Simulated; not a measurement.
# B4Sm2, BLYP: a self-consistent calculation at fixed positions

Program: an electronic-structure code (development build), plane waves with its own PAW datasets. The cell is a known structure type with other elements put in, then strained and with its atoms displaced. It was generated, and needn't be a real material.

## Input

Lengths are in Å, energies in eV and positions fractional. Keys for the starting density, mixing and convergence are left out.

```yaml
crystal:
  lattice:
    - [-0.025587, 3.614768, -0.026634]
    - [3.689104, -0.025587, 0.033645]
    - [1.776251, 1.838532, -5.85883]
  atoms:
    - { symbol: B, position: [0.393041, 0.374475, 0.181226] }
    - { symbol: B, position: [0.20237, 0.633683, 0.652586] }
    - { symbol: B, position: [0.298841, 0.826336, 0.354817] }
    - { symbol: B, position: [0.610918, 0.539951, 0.821691] }
    - { symbol: Sm, position: [0.954732, 0.005347, 0.002009] }
    - { symbol: Sm, position: [0.792551, 0.283464, 0.491658] }
kpoints:
  mp_grid: { grid: [5, 5, 3], shift: [0.0, 0.5, 0.5] }
magnetization:
  spin_polarized: false
scf:
  occupations: { method: fermi_dirac, width: 0.0257 }
  lower_state_search: "off"
hamiltonian:
  pseudopotentials: { kind: paw }
  xc: blyp
basis:
  ecutwfc: 420
```

## Result

- Free energy: -17146.7765 eV per cell, -2857.7961 eV per atom (its zero depends on the PAW datasets)
- Energy extrapolated to zero smearing: -17146.7532 eV per cell
- Valence electrons: 44
- k-points at the start of the run: 38
- Spin: not polarised

Electrons near each atom are the smooth valence density's integral over a sphere (radii in Å: B 1.15, Sm 1.40). The spheres may overlap, only waves up to 11 Å⁻¹ are summed, and the values aren't ionic charges.

| Atom | Electrons |
|---|---|
| B 1 | 2.76 |
| B 2 | 2.90 |
| B 3 | 2.92 |
| B 4 | 2.75 |
| Sm 5 | 13.88 |
| Sm 6 | 14.02 |

Long-wave Fourier components of the smooth valence density, as its integral over the cell times exp(-iG·r), in electrons:

| h k l | d, Å | Re | Im |
|---|---|---|---|
| 0 0 1 | 5.861 | -0.84 | -0.82 |
| 0 1 0 | 3.537 | 4.59 | -8.22 |
| 0 1 1 | 3.500 | 9.15 | 5.31 |
| 1 0 1 | 3.468 | 4.38 | -4.18 |
| 1 0 0 | 3.440 | 9.40 | 9.01 |
| 0 0 2 | 2.931 | 14.3 | 0.76 |
| 0 1 -1 | 2.707 | 9.93 | 7.25 |
| 1 0 2 | 2.673 | 8.62 | 9.47 |
| 0 1 2 | 2.658 | 7.08 | -7.10 |
| 1 0 -1 | 2.634 | 5.35 | -4.05 |
| 1 -1 0 | 2.599 | -0.43 | 2.39 |
| 1 1 1 | 2.564 | 0.36 | 4.96 |
| 1 -1 1 | 2.397 | 14.6 | 1.55 |
| 1 -1 -1 | 2.356 | 14.4 | 1.11 |

This state isn't known to be the ground state.
